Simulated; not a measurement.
# Rh2LiO6Ag3, r2SCAN: a self-consistent calculation at fixed positions

Program: an electronic-structure code (development build), plane waves with its own PAW datasets. The cell is a known structure type with other elements put in, then strained and with its atoms displaced. It was generated, and needn't be a real material.

## Input

Lengths are in Å, energies in eV and positions fractional. Keys for the starting density, mixing and convergence are left out.

```yaml
crystal:
  lattice:
    - [2.601931, 4.50624, 0.000573]
    - [2.603349, -4.507059, -0.002624]
    - [1.77427, -0.002462, -6.161864]
  atoms:
    - { symbol: Rh, position: [0.357673, 0.679906, 0.965767] }
    - { symbol: Rh, position: [0.666137, 0.315127, 0.993358] }
    - { symbol: Li, position: [0.006018, 0.982827, 0.019527] }
    - { symbol: O, position: [0.417552, 0.447428, 0.785763] }
    - { symbol: O, position: [0.538808, 0.546853, 0.22365] }
    - { symbol: O, position: [0.74154, 0.02477, 0.845763] }
    - { symbol: O, position: [0.975187, 0.27409, 0.154188] }
    - { symbol: O, position: [0.277463, 0.923005, 0.130229] }
    - { symbol: O, position: [0.028275, 0.713207, 0.814304] }
    - { symbol: Ag, position: [0.836782, 0.141385, 0.485728] }
    - { symbol: Ag, position: [0.160505, 0.784574, 0.508007] }
    - { symbol: Ag, position: [0.469171, 0.491716, 0.51196] }
kpoints:
  mp_grid: { grid: [4, 4, 3], shift: [0.5, 0.5, 0.5] }
magnetization:
  spin_polarized: false
scf:
  occupations: { method: fermi_dirac, width: 0.0177 }
  lower_state_search: "off"
hamiltonian:
  pseudopotentials: { kind: paw }
  xc: r2scan
basis:
  ecutwfc: 500
```

## Result

- Free energy: -39249.0531 eV per cell, -3270.7544 eV per atom (its zero depends on the PAW datasets)
- Energy extrapolated to zero smearing: -39249.0479 eV per cell
- Valence electrons: 130
- k-points at the start of the run: 24
- Spin: not polarised

Electrons near each atom are the smooth valence density's integral over a sphere (radii in Å: Rh 1.40, Li 1.40, O 0.95, Ag 1.40). The spheres may overlap, only waves up to 11 Å⁻¹ are summed, and the values aren't ionic charges.

| Atom | Electrons |
|---|---|
| Rh 1 | 16.98 |
| Rh 2 | 16.39 |
| Li 3 | 4.02 |
| O 4 | 5.91 |
| O 5 | 5.71 |
| O 6 | 5.72 |
| O 7 | 5.66 |
| O 8 | 5.73 |
| O 9 | 5.71 |
| Ag 10 | 18.09 |
| Ag 11 | 18.24 |
| Ag 12 | 19.25 |

Long-wave Fourier components of the smooth valence density, as its integral over the cell times exp(-iG·r), in electrons:

| h k l | d, Å | Re | Im |
|---|---|---|---|
| 0 0 1 | 6.161 | -4.20 | 5.02 |
| 1 -1 0 | 4.507 | -10.1 | 9.25 |
| 0 1 0 | 4.373 | -13.1 | 3.69 |
| 1 0 0 | 4.373 | -11.9 | -3.13 |
| 0 1 1 | 4.062 | -9.76 | -5.23 |
| 1 0 1 | 4.060 | -9.95 | 1.01 |
| 1 -1 -1 | 3.639 | -11.8 | -3.59 |
| 1 -1 1 | 3.636 | -11.5 | -3.73 |
| 1 0 -1 | 3.218 | -10.1 | 4.62 |
| 0 1 -1 | 3.217 | 3.94 | 0.46 |
| 0 0 2 | 3.081 | 45.5 | 3.19 |
| 0 1 2 | 2.867 | -4.81 | -0.07 |
| 1 0 2 | 2.866 | -11.6 | -2.80 |
| 1 1 1 | 2.580 | -28.0 | -8.68 |

This state isn't known to be the ground state.
